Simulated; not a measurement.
# B6Sb2Fe, PBE: a self-consistent calculation at fixed positions

Program: an electronic-structure code (development build), plane waves with its own PAW datasets. The cell is a known structure type with other elements put in, then strained and with its atoms displaced. It was generated, and needn't be a real material.

## Input

Lengths are in Å, energies in eV and positions fractional. Keys for the starting density, mixing and convergence are left out.

```yaml
crystal:
  lattice:
    - [6.422364, -0.060006, 0.129447]
    - [-3.263149, 5.453153, 0.063154]
    - [0.066678, 0.07606, 3.30999]
  atoms:
    - { symbol: B, position: [0.597236, 0.979227, 0.482181] }
    - { symbol: B, position: [0.390405, 0.382774, 0.525434] }
    - { symbol: B, position: [0.987826, 0.578153, 0.522847] }
    - { symbol: Sb, position: [0.346572, 0.666651, 0.011939] }
    - { symbol: Sb, position: [0.682678, 0.337471, 0.980319] }
    - { symbol: B, position: [0.240807, 0.992901, 0.952822] }
    - { symbol: B, position: [0.762618, 0.762822, 0.022305] }
    - { symbol: B, position: [0.989024, 0.222647, 0.016633] }
    - { symbol: Fe, position: [0.0005, 0.985468, 0.499448] }
kpoints:
  mp_grid: { grid: [4, 4, 5], shift: [0.5, 0.5, 0.0] }
magnetization:
  spin_polarized: false
scf:
  occupations: { method: fermi_dirac }
  lower_state_search: "off"
hamiltonian:
  pseudopotentials: { kind: paw }
  xc: pbe
basis:
  ecutwfc: 420
```

## Result

- Free energy: -18370.8600 eV per cell, -2041.2067 eV per atom (its zero depends on the PAW datasets)
- Energy extrapolated to zero smearing: -18370.7858 eV per cell
- Valence electrons: 64
- k-points at the start of the run: 40
- Spin: not polarised

Electrons near each atom are the smooth valence density's integral over a sphere (radii in Å: B 1.15, Sb 1.40, Fe 1.40). The spheres may overlap, only waves up to 11 Å⁻¹ are summed, and the values aren't ionic charges.

| Atom | Electrons |
|---|---|
| B 1 | 2.40 |
| B 2 | 2.32 |
| B 3 | 2.43 |
| Sb 4 | 13.25 |
| Sb 5 | 13.28 |
| B 6 | 2.38 |
| B 7 | 2.47 |
| B 8 | 2.39 |
| Fe 9 | 15.93 |

Long-wave Fourier components of the smooth valence density, as its integral over the cell times exp(-iG·r), in electrons:

| h k l | d, Å | Re | Im |
|---|---|---|---|
| 1 -1 0 | 5.572 | 3.22 | -0.19 |
| 1 0 0 | 5.473 | 3.43 | 1.27 |
| 0 1 0 | 5.418 | 3.04 | 1.46 |
| 0 0 1 | 3.305 | 6.67 | 0.77 |
| 2 -1 0 | 3.209 | 26.9 | -4.63 |
| 1 -2 0 | 3.175 | 27.5 | -2.59 |
| 1 1 0 | 3.121 | 26.6 | -0.90 |
| 1 0 1 | 2.906 | -18.4 | 0.80 |
| 0 1 1 | 2.883 | -16.1 | -1.15 |
| 1 -1 1 | 2.857 | -15.3 | 1.30 |
| 1 -1 -1 | 2.829 | -19.4 | 2.04 |
| 2 -2 0 | 2.786 | 3.06 | -0.72 |
| 0 1 -1 | 2.764 | -18.7 | -0.33 |
| 1 0 -1 | 2.759 | -16.2 | 0.91 |

This state isn't known to be the ground state.
